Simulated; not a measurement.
# V2K6O16C2, a composed functional: a self-consistent calculation at fixed positions

Program: an electronic-structure code (development build), plane waves with its own PAW datasets. The cell is a slab in vacuum. It was generated, and needn't be a real material.

## Input

Lengths are in Å, energies in eV and positions fractional. Keys for the starting density, mixing and convergence are left out.

```yaml
crystal:
  lattice:
    - [5.656089, 0.0, 0.0]
    - [2.382574, -5.856934, 0.0]
    - [0.0, 0.0, 27.74605642]
  atoms:
    - { symbol: V, position: [0.053169, 0.345462, 0.36352085] }
    - { symbol: V, position: [0.563511, 0.155569, 0.57186845] }
    - { symbol: K, position: [0.280062, 0.806462, 0.48047514] }
    - { symbol: K, position: [0.787973, 0.6016, 0.69365016] }
    - { symbol: K, position: [0.603169, 0.177844, 0.43479473] }
    - { symbol: K, position: [0.109826, 0.99406, 0.64483413] }
    - { symbol: K, position: [0.353995, 0.720949, 0.34266255] }
    - { symbol: K, position: [0.901637, 0.494782, 0.55438712] }
    - { symbol: O, position: [0.341845, 0.264707, 0.33814588] }
    - { symbol: O, position: [0.857024, 0.067401, 0.54914929] }
    - { symbol: O, position: [0.119849, 0.539708, 0.41192426] }
    - { symbol: O, position: [0.642802, 0.315274, 0.62028957] }
    - { symbol: O, position: [0.714689, 0.531051, 0.41282183] }
    - { symbol: O, position: [0.221694, 0.33838, 0.6227424] }
    - { symbol: O, position: [0.814261, 0.744145, 0.46608366] }
    - { symbol: O, position: [0.313432, 0.545489, 0.67730409] }
    - { symbol: O, position: [0.970808, 0.109264, 0.36797256] }
    - { symbol: O, position: [0.477668, 0.874255, 0.57716902] }
    - { symbol: O, position: [0.829528, 0.428239, 0.30634984] }
    - { symbol: O, position: [0.332919, 0.224905, 0.52080184] }
    - { symbol: O, position: [0.10595, 0.123303, 0.40815016] }
    - { symbol: O, position: [0.615556, 0.901495, 0.61917941] }
    - { symbol: O, position: [0.892578, 0.624053, 0.32321482] }
    - { symbol: O, position: [0.408627, 0.396021, 0.53323725] }
    - { symbol: C, position: [0.879245, 0.615168, 0.4321987] }
    - { symbol: C, position: [0.396635, 0.398609, 0.64162692] }
kpoints:
  mp_grid: { grid: [4, 3, 1], shift: [0.0, 0.0, 0.0] }
magnetization:
  spin_polarized: false
scf:
  occupations: { method: fermi_dirac }
  lower_state_search: "off"
hamiltonian:
  pseudopotentials: { kind: paw }
  xc: { exchange: { rpw86: 0.23, rpbe: 0.77 }, correlation: lyp }
efield:
  axis: 3
  dipole_correction: true
basis:
  ecutwfc: 420
```

## Result

- Free energy: -24761.5084 eV per cell, -952.3657 eV per atom (its zero depends on the PAW datasets)
- Energy extrapolated to zero smearing: -24761.4210 eV per cell
- Valence electrons: 184
- k-points at the start of the run: 7
- Spin: not polarised

Electrons near each atom are the smooth valence density's integral over a sphere (radii in Å: V 1.40, K 1.40, O 0.95, C 1.06). The spheres may overlap, only waves up to 11 Å⁻¹ are summed, and the values aren't ionic charges.

| Atom | Electrons |
|---|---|
| V 1 | 14.59 |
| V 2 | 14.46 |
| K 3 | 7.83 |
| K 4 | 7.81 |
| K 5 | 7.86 |
| K 6 | 7.86 |
| K 7 | 7.83 |
| K 8 | 7.88 |
| O 9 | 5.63 |
| O 10 | 5.67 |
| O 11 | 5.89 |
| O 12 | 5.87 |
| O 13 | 5.89 |
| O 14 | 5.95 |
| O 15 | 6.06 |
| O 16 | 5.86 |
| O 17 | 5.90 |
| O 18 | 5.68 |
| O 19 | 5.55 |
| O 20 | 5.89 |
| O 21 | 5.89 |
| O 22 | 5.71 |
| O 23 | 5.58 |
| O 24 | 5.92 |
| C 25 | 5.80 |
| C 26 | 5.39 |

Long-wave Fourier components of the smooth valence density, as its integral over the cell times exp(-iG·r), in electrons:

| h k l | d, Å | Re | Im |
|---|---|---|---|
| 0 0 1 | 27.746 | -136 | -3.43 |
| 0 0 2 | 13.873 | 35.2 | 2.12 |
| 0 0 3 | 9.249 | 39.2 | 5.09 |
| 0 0 4 | 6.936 | -47.0 | -13.3 |
| 0 1 0 | 5.857 | -19.5 | -22.0 |
| 0 1 1 | 5.731 | 4.03 | 28.8 |
| 0 1 -1 | 5.731 | 9.89 | 8.80 |
| 0 0 5 | 5.549 | 15.1 | 15.3 |
| 0 1 2 | 5.396 | 12.6 | -24.3 |
| 0 1 -2 | 5.396 | 17.1 | 6.71 |
| 1 0 0 | 5.239 | 2.08 | 0.21 |
| 1 0 1 | 5.148 | 0.26 | -22.1 |
| 1 0 -1 | 5.148 | 5.28 | 21.9 |
| 0 1 3 | 4.948 | -5.83 | 7.22 |

This state isn't known to be the ground state.
